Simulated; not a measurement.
# Zn2Th4, a composed functional: a self-consistent calculation at fixed positions

Program: an electronic-structure code (development build), plane waves with its own PAW datasets. The cell is strained, with displaced atoms. It was generated, and needn't be a real material.

## Input

Lengths are in Å, energies in eV and positions fractional. Keys for the starting density, mixing and convergence are left out.

```yaml
crystal:
  lattice:
    - [0.014816, 0.027516, 5.645853]
    - [3.671719, -3.730734, 2.814381]
    - [3.744087, 3.817917, -2.794443]
  atoms:
    - { symbol: Zn, position: [0.259047, 0.993563, 0.994581] }
    - { symbol: Zn, position: [0.760749, 0.957233, 0.001328] }
    - { symbol: Th, position: [0.629785, 0.541105, 0.837949] }
    - { symbol: Th, position: [0.155042, 0.219312, 0.471987] }
    - { symbol: Th, position: [0.387686, 0.486997, 0.229608] }
    - { symbol: Th, position: [0.817912, 0.834133, 0.492113] }
kpoints:
  mp_grid: { grid: [3, 2, 2], shift: [0, 0, 0] }
magnetization:
  spin_polarized: false
scf:
  occupations: { method: fermi_dirac }
hamiltonian:
  pseudopotentials: { kind: paw }
  xc:
    exchange: pbe
    correlation: pbe
    exx: { coeff: 0.321, omega: 0.16 }
basis:
  ecutwfc: 420
```

## Result

The hybrid ran on the mesh above. Its free energy and density were then corrected to a 4×4×4 mesh, by adding the change that a PBE run showed between the two meshes.

- Free energy: -59584.4560 eV per cell, -9930.7427 eV per atom (its zero depends on the PAW datasets)
- Valence electrons: 72
- k-points at the start of the run: 8
- Spin: not polarised

Electrons near each atom are the smooth valence density's integral over a sphere (radii in Å: Zn 1.40, Th 1.40). The spheres may overlap, only waves up to 11 Å⁻¹ are summed, and the values aren't ionic charges.

| Atom | Electrons |
|---|---|
| Zn 1 | 11.45 |
| Zn 2 | 11.46 |
| Th 3 | 8.58 |
| Th 4 | 8.58 |
| Th 5 | 8.60 |
| Th 6 | 8.60 |

Long-wave Fourier components of the smooth valence density, as the integral over the cell of the density times exp(-iG·r), in electrons:

| h k l | d, Å | Re | Im |
|---|---|---|---|
| 0 0 1 | 5.361 | 10.3 | -2.73 |
| 0 1 0 | 5.238 | 10.5 | 3.73 |
| 1 0 0 | 4.548 | -3.23 | 1.15 |
| 1 1 -1 | 4.506 | -0.90 | -2.67 |
| 1 1 0 | 4.503 | -2.93 | -0.66 |
| 1 0 -1 | 4.481 | -0.74 | 1.09 |
| 0 1 -1 | 3.787 | 13.7 | 3.33 |
| 0 1 1 | 3.707 | 8.98 | 5.05 |
| 1 0 1 | 2.930 | -9.25 | 0.88 |
| 1 1 -2 | 2.901 | -13.7 | -0.45 |
| 1 1 1 | 2.899 | 8.73 | -2.30 |
| 1 -1 0 | 2.883 | 14.0 | 1.42 |
| 1 0 -2 | 2.877 | 8.11 | 2.12 |
| 1 2 -1 | 2.868 | 6.41 | -3.20 |

This state isn't known to be the ground state.
